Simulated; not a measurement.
# B4Ir4Ca2, a composed functional: a self-consistent calculation at fixed positions

Program: an electronic-structure code (development build), plane waves with its own PAW datasets. The cell matches entry 7209442 of the Crystallography Open Database, at 1.045 times its volume per atom.

## Input

Lengths are in Å, energies in eV and positions fractional. Keys for the starting density, mixing and convergence are left out.

```yaml
crystal:
  lattice:
    - [0.0, 4.696493, 2.981667]
    - [0.0, -4.696493, 2.981667]
    - [5.44229, 0.0, -2.981667]
  atoms:
    - { symbol: B, position: [0.3202, 0.6798, 0.0] }
    - { symbol: B, position: [0.6798, 0.3202, 0.0] }
    - { symbol: B, position: [0.4298, 0.5702, 0.5] }
    - { symbol: B, position: [0.0702, 0.9298, 0.5] }
    - { symbol: Ir, position: [0.371, 0.371, 0.742] }
    - { symbol: Ir, position: [0.629, 0.629, 0.258] }
    - { symbol: Ir, position: [0.379, 0.879, 0.758] }
    - { symbol: Ir, position: [0.121, 0.621, 0.242] }
    - { symbol: Ca, position: [0.0, 0.0, 0.0] }
    - { symbol: Ca, position: [0.75, 0.25, 0.5] }
kpoints:
  mp_grid: { grid: [4, 4, 4], shift: [0.5, 0.5, 0.0] }
magnetization:
  spin_polarized: false
scf:
  occupations: { method: fermi_dirac }
  lower_state_search: "off"
hamiltonian:
  pseudopotentials: { kind: paw }
  xc: { exchange: { rpw86: 0.55, rpbe: 0.45 }, correlation: lyp }
basis:
  ecutwfc: 420
```

## Result

- Free energy: -52177.1141 eV per cell, -5217.7114 eV per atom (its zero depends on the PAW datasets)
- Energy extrapolated to zero smearing: -52177.0786 eV per cell
- Valence electrons: 100
- k-points at the start of the run: 15
- Spin: not polarised

Electrons near each atom are the smooth valence density's integral over a sphere (radii in Å: B 1.15, Ir 1.40, Ca 1.40). The spheres may overlap, only waves up to 11 Å⁻¹ are summed, and the values aren't ionic charges.

| Atom | Electrons |
|---|---|
| B 1 | 3.13 |
| B 2 | 3.13 |
| B 3 | 3.13 |
| B 4 | 3.13 |
| Ir 5 | 16.34 |
| Ir 6 | 16.34 |
| Ir 7 | 16.34 |
| Ir 8 | 16.34 |
| Ca 9 | 8.47 |
| Ca 10 | 8.47 |

Long-wave Fourier components of the smooth valence density, as its integral over the cell times exp(-iG·r), in electrons:

| h k l | d, Å | Re | Im |
|---|---|---|---|
| 0 1 0 | 4.569 | -12.8 | 12.8 |
| 0 1 -1 | 4.569 | -12.8 | -12.8 |
| 1 0 0 | 4.569 | -12.8 | -12.8 |
| 1 0 -1 | 4.569 | -12.8 | 12.8 |
| 1 -1 1 | 3.556 | 5.78 | 0.00 |
| 1 -1 -1 | 3.556 | 5.78 | 0.00 |
| 0 1 1 | 2.943 | 19.2 | 19.2 |
| 0 1 -2 | 2.943 | 19.2 | -19.2 |
| 1 0 1 | 2.943 | 19.2 | -19.2 |
| 1 0 -2 | 2.943 | 19.2 | 19.2 |
| 0 0 2 | 2.721 | -20.4 | 0.00 |
| 1 -2 0 | 2.686 | -4.90 | 4.90 |
| 1 -2 1 | 2.686 | -4.90 | -4.90 |
| 2 -1 0 | 2.686 | -4.90 | 4.90 |

This state isn't known to be the ground state.
